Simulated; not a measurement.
# Ti4O6, PBE: a self-consistent calculation at fixed positions

Program: an electronic-structure code (development build), plane waves with its own PAW datasets. The cell is strained, with displaced atoms. It was generated, and needn't be a real material.

## Input

Lengths are in Å, energies in eV and positions fractional. Keys for the starting density, mixing and convergence are left out.

```yaml
crystal:
  lattice:
    - [5.46548101, -0.07845495, 0.02047797]
    - [2.92463297, 4.47018558, -0.07867822]
    - [2.98311345, 1.46901656, 4.07671665]
  atoms:
    - { symbol: Ti, position: [0.10432241, 0.09524753, 0.10317419] }
    - { symbol: Ti, position: [0.41028235, 0.38243375, 0.41058321] }
    - { symbol: Ti, position: [0.90992516, 0.89044654, 0.89579384] }
    - { symbol: Ti, position: [0.59515896, 0.60491465, 0.6003175] }
    - { symbol: O, position: [0.70540659, 0.77742204, 0.26395448] }
    - { symbol: O, position: [0.24145673, 0.69937109, 0.80740495] }
    - { symbol: O, position: [0.79364579, 0.25371678, 0.67773294] }
    - { symbol: O, position: [0.29859271, 0.20053845, 0.75156788] }
    - { symbol: O, position: [0.76619935, 0.29410787, 0.18725797] }
    - { symbol: O, position: [0.19152253, 0.74997302, 0.30993483] }
kpoints:
  mp_grid: { grid: [4, 4, 5], shift: [0.0, 0.0, 0.0] }
magnetization:
  spin_polarized: false
scf:
  occupations: { method: fermi_dirac, width: 0.1069 }
  lower_state_search: "off"
hamiltonian:
  pseudopotentials: { kind: paw }
  xc: pbe
basis:
  ecutwfc: 420
```

## Result

- Free energy: -13382.0215 eV per cell, -1338.2022 eV per atom (its zero depends on the PAW datasets)
- Energy extrapolated to zero smearing: -13381.9756 eV per cell
- Valence electrons: 84
- k-points at the start of the run: 42
- Spin: not polarised

Electrons near each atom are the smooth valence density's integral over a sphere (radii in Å: Ti 1.40, O 0.95). The spheres may overlap, only waves up to 11 Å⁻¹ are summed, and the values aren't ionic charges.

| Atom | Electrons |
|---|---|
| Ti 1 | 16.23 |
| Ti 2 | 15.54 |
| Ti 3 | 15.53 |
| Ti 4 | 16.30 |
| O 5 | 6.62 |
| O 6 | 6.55 |
| O 7 | 6.24 |
| O 8 | 6.69 |
| O 9 | 6.43 |
| O 10 | 6.25 |

Long-wave Fourier components of the smooth valence density, as its integral over the cell times exp(-iG·r), in electrons:

| h k l | d, Å | Re | Im |
|---|---|---|---|
| 1 1 1 | 4.465 | -1.51 | -0.14 |
| 0 1 0 | 4.260 | -0.09 | 0.20 |
| 1 0 0 | 4.246 | 0.80 | -0.21 |
| 0 0 1 | 4.095 | -1.35 | 0.45 |
| 1 0 1 | 3.781 | 21.2 | -2.09 |
| 1 1 0 | 3.688 | 19.1 | -0.18 |
| 0 1 1 | 3.606 | 18.0 | 0.28 |
| 2 1 1 | 2.729 | -29.3 | -0.33 |
| 1 2 1 | 2.667 | -30.0 | -1.25 |
| 1 1 2 | 2.616 | -27.8 | -1.02 |
| 1 -1 0 | 2.603 | 17.6 | -2.61 |
| 0 1 -1 | 2.560 | 17.1 | 0.95 |
| 1 0 -1 | 2.498 | 16.8 | -0.32 |
| 2 1 2 | 2.325 | 1.52 | 0.03 |

This state isn't known to be the ground state.
